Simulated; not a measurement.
# Au4Br4, BLYP: a self-consistent calculation at fixed positions

Program: an electronic-structure code (development build), plane waves with its own PAW datasets. The cell is strained, with displaced atoms. It was generated, and needn't be a real material.

## Input

Lengths are in Å, energies in eV and positions fractional. Keys for the starting density, mixing and convergence are left out.

```yaml
crystal:
  lattice:
    - [-3.505515, 3.471946, 4.851167]
    - [3.391462, -3.671397, 4.915225]
    - [3.449946, 3.615828, -5.000777]
  atoms:
    - { symbol: Au, position: [0.971817, 0.989826, 0.971402] }
    - { symbol: Au, position: [0.983036, 0.482371, 0.971972] }
    - { symbol: Au, position: [0.505218, 0.97862, 0.490589] }
    - { symbol: Au, position: [0.003227, 0.96914, 0.440581] }
    - { symbol: Br, position: [0.456001, 0.152839, 0.237833] }
    - { symbol: Br, position: [0.209583, 0.436412, 0.792863] }
    - { symbol: Br, position: [0.598742, 0.827672, 0.770369] }
    - { symbol: Br, position: [0.795057, 0.543937, 0.232107] }
kpoints:
  mp_grid: { grid: [3, 3, 4], shift: [0.5, 0.5, 0.5] }
magnetization:
  spin_polarized: false
scf:
  occupations: { method: fermi_dirac }
  lower_state_search: "off"
hamiltonian:
  pseudopotentials: { kind: paw }
  xc: blyp
basis:
  ecutwfc: 420
```

## Result

- Free energy: -63883.5432 eV per cell, -7985.4429 eV per atom (its zero depends on the PAW datasets)
- Energy extrapolated to zero smearing: -63883.5431 eV per cell
- Valence electrons: 104
- k-points at the start of the run: 18
- Spin: not polarised

Electrons near each atom are the smooth valence density's integral over a sphere (radii in Å: Au 1.40, Br 1.40). The spheres may overlap, only waves up to 11 Å⁻¹ are summed, and the values aren't ionic charges.

| Atom | Electrons |
|---|---|
| Au 1 | 17.95 |
| Au 2 | 17.76 |
| Au 3 | 17.70 |
| Au 4 | 17.70 |
| Br 5 | 6.02 |
| Br 6 | 6.13 |
| Br 7 | 6.44 |
| Br 8 | 6.06 |

Long-wave Fourier components of the smooth valence density, as its integral over the cell times exp(-iG·r), in electrons:

| h k l | d, Å | Re | Im |
|---|---|---|---|
| 0 1 -1 | 5.849 | -28.4 | 0.97 |
| 1 0 -1 | 5.667 | 27.8 | 2.40 |
| 1 0 0 | 5.621 | 25.6 | 6.43 |
| 0 1 0 | 5.537 | 27.6 | 4.25 |
| 1 -1 0 | 4.961 | -0.57 | 1.24 |
| 0 0 1 | 4.879 | 3.44 | -1.30 |
| 1 1 -1 | 4.879 | 0.98 | 5.44 |
| 1 -1 1 | 3.541 | -14.2 | 1.02 |
| 1 1 -2 | 3.533 | 8.97 | -5.80 |
| 0 2 -1 | 3.499 | 11.5 | -1.02 |
| 2 0 -1 | 3.459 | -8.46 | 11.1 |
| 1 -1 -1 | 3.420 | 15.4 | 4.44 |
| 1 1 0 | 3.373 | -9.72 | 1.76 |
| 1 -2 1 | 3.035 | 24.6 | 0.93 |

This state isn't known to be the ground state.
